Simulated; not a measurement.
# Ru3Ce3Mg3, PBE: a self-consistent calculation at fixed positions

Program: an electronic-structure code (development build), plane waves with its own PAW datasets. The cell is a known structure type with other elements put in, then strained and with its atoms displaced. It was generated, and needn't be a real material.

## Input

Lengths are in Å, energies in eV and positions fractional. Keys for the starting density, mixing and convergence are left out.

```yaml
crystal:
  lattice:
    - [7.565108, -0.119925, -0.023974]
    - [-3.886412, 6.617778, 0.145245]
    - [-0.01314, 0.084336, 4.184995]
  atoms:
    - { symbol: Ru, position: [0.005288, 0.003468, 0.003346] }
    - { symbol: Ce, position: [0.417223, 0.997023, 0.999532] }
    - { symbol: Ce, position: [0.584411, 0.580577, 0.99999] }
    - { symbol: Ce, position: [0.004016, 0.422167, 0.999937] }
    - { symbol: Mg, position: [0.756219, 0.00094, 0.49704] }
    - { symbol: Mg, position: [0.244072, 0.243805, 0.500255] }
    - { symbol: Mg, position: [0.002982, 0.758152, 0.497351] }
    - { symbol: Ru, position: [0.670336, 0.327241, 0.491168] }
    - { symbol: Ru, position: [0.323512, 0.656396, 0.495763] }
kpoints:
  mp_grid: { grid: [3, 3, 4], shift: [0.0, 0.5, 0.0] }
magnetization:
  spin_polarized: false
scf:
  occupations: { method: fermi_dirac }
  lower_state_search: "off"
hamiltonian:
  pseudopotentials: { kind: paw }
  xc: pbe
basis:
  ecutwfc: 420
```

## Result

- Free energy: -43135.8220 eV per cell, -4792.8691 eV per atom (its zero depends on the PAW datasets)
- Energy extrapolated to zero smearing: -43135.5310 eV per cell
- Valence electrons: 114
- k-points at the start of the run: 19
- Spin: not polarised

Electrons near each atom are the smooth valence density's integral over a sphere (radii in Å: Ru 1.40, Ce 1.40, Mg 1.40). The spheres may overlap, only waves up to 11 Å⁻¹ are summed, and the values aren't ionic charges.

| Atom | Electrons |
|---|---|
| Ru 1 | 15.03 |
| Ce 2 | 9.32 |
| Ce 3 | 9.30 |
| Ce 4 | 9.34 |
| Mg 5 | 9.05 |
| Mg 6 | 9.08 |
| Mg 7 | 9.06 |
| Ru 8 | 15.02 |
| Ru 9 | 15.04 |

Long-wave Fourier components of the smooth valence density, as its integral over the cell times exp(-iG·r), in electrons:

| h k l | d, Å | Re | Im |
|---|---|---|---|
| 1 -1 0 | 6.641 | 1.81 | 0.18 |
| 0 1 0 | 6.551 | 2.37 | -0.81 |
| 1 0 0 | 6.462 | 3.90 | -1.07 |
| 0 0 1 | 4.182 | -15.5 | -1.54 |
| 1 -2 0 | 3.835 | 19.8 | 1.84 |
| 2 -1 0 | 3.781 | 19.8 | -3.92 |
| 1 1 0 | 3.732 | 19.8 | 4.63 |
| 0 1 1 | 3.591 | 9.62 | 0.67 |
| 1 -1 -1 | 3.580 | 10.6 | -0.82 |
| 1 0 1 | 3.536 | 9.32 | -0.06 |
| 1 -1 1 | 3.500 | 9.91 | -0.34 |
| 1 0 -1 | 3.487 | 8.36 | -0.15 |
| 0 1 -1 | 3.462 | 9.69 | 0.48 |
| 2 -2 0 | 3.320 | 4.70 | 0.01 |

This state isn't known to be the ground state.
